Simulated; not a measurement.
# Zn2Pd2, r2SCAN: a self-consistent calculation at fixed positions

Program: an electronic-structure code (development build), plane waves with its own PAW datasets. The cell is a slab in vacuum. It was generated, and needn't be a real material.

## Input

Lengths are in Å, energies in eV and positions fractional. Keys for the starting density, mixing and convergence are left out.

```yaml
crystal:
  lattice:
    - [3.949747, 0.0, 0.0]
    - [-0.112948, -5.396605, 0.0]
    - [0.0, 0.0, 13.3356]
  atoms:
    - { symbol: Zn, position: [0.532664, 0.286316, 0.14412] }
    - { symbol: Zn, position: [0.914488, 0.621122, 0.037809] }
    - { symbol: Pd, position: [0.979845, 0.113916, 0.038738] }
    - { symbol: Pd, position: [0.55225, 0.753167, 0.155412] }
kpoints:
  mp_grid: { grid: [5, 4, 1], shift: [0.0, 0.5, 0.0] }
magnetization:
  spin_polarized: false
scf:
  occupations: { method: fermi_dirac }
  lower_state_search: "off"
hamiltonian:
  pseudopotentials: { kind: paw }
  xc: r2scan
basis:
  ecutwfc: 500
```

## Result

- Free energy: -20619.9550 eV per cell, -5154.9887 eV per atom (its zero depends on the PAW datasets)
- Energy extrapolated to zero smearing: -20619.9127 eV per cell
- Valence electrons: 60
- k-points at the start of the run: 10
- Spin: not polarised

Electrons near each atom are the smooth valence density's integral over a sphere (radii in Å: Zn 1.40, Pd 1.40). The spheres may overlap, only waves up to 11 Å⁻¹ are summed, and the values aren't ionic charges.

| Atom | Electrons |
|---|---|
| Zn 1 | 11.13 |
| Zn 2 | 11.22 |
| Pd 3 | 17.13 |
| Pd 4 | 17.21 |

Long-wave Fourier components of the smooth valence density, as its integral over the cell times exp(-iG·r), in electrons:

| h k l | d, Å | Re | Im |
|---|---|---|---|
| 0 0 1 | 13.336 | 45.5 | -30.8 |
| 0 0 2 | 6.668 | 15.6 | -38.6 |
| 0 1 0 | 5.397 | 2.12 | 2.37 |
| 0 1 1 | 5.003 | 6.67 | 0.13 |
| 0 1 -1 | 5.003 | -1.32 | -1.03 |
| 0 0 3 | 4.445 | -5.01 | -23.7 |
| 0 1 2 | 4.195 | 6.42 | -5.25 |
| 0 1 -2 | 4.195 | 0.97 | -5.40 |
| 1 0 0 | 3.949 | -0.50 | 13.1 |
| 1 0 1 | 3.786 | 14.7 | 22.6 |
| 1 0 -1 | 3.786 | 1.24 | -2.59 |
| 0 1 3 | 3.431 | 1.48 | -7.57 |
| 0 1 -3 | 3.431 | 6.35 | -4.70 |
| 1 0 2 | 3.398 | 33.0 | 13.8 |

This state isn't known to be the ground state.
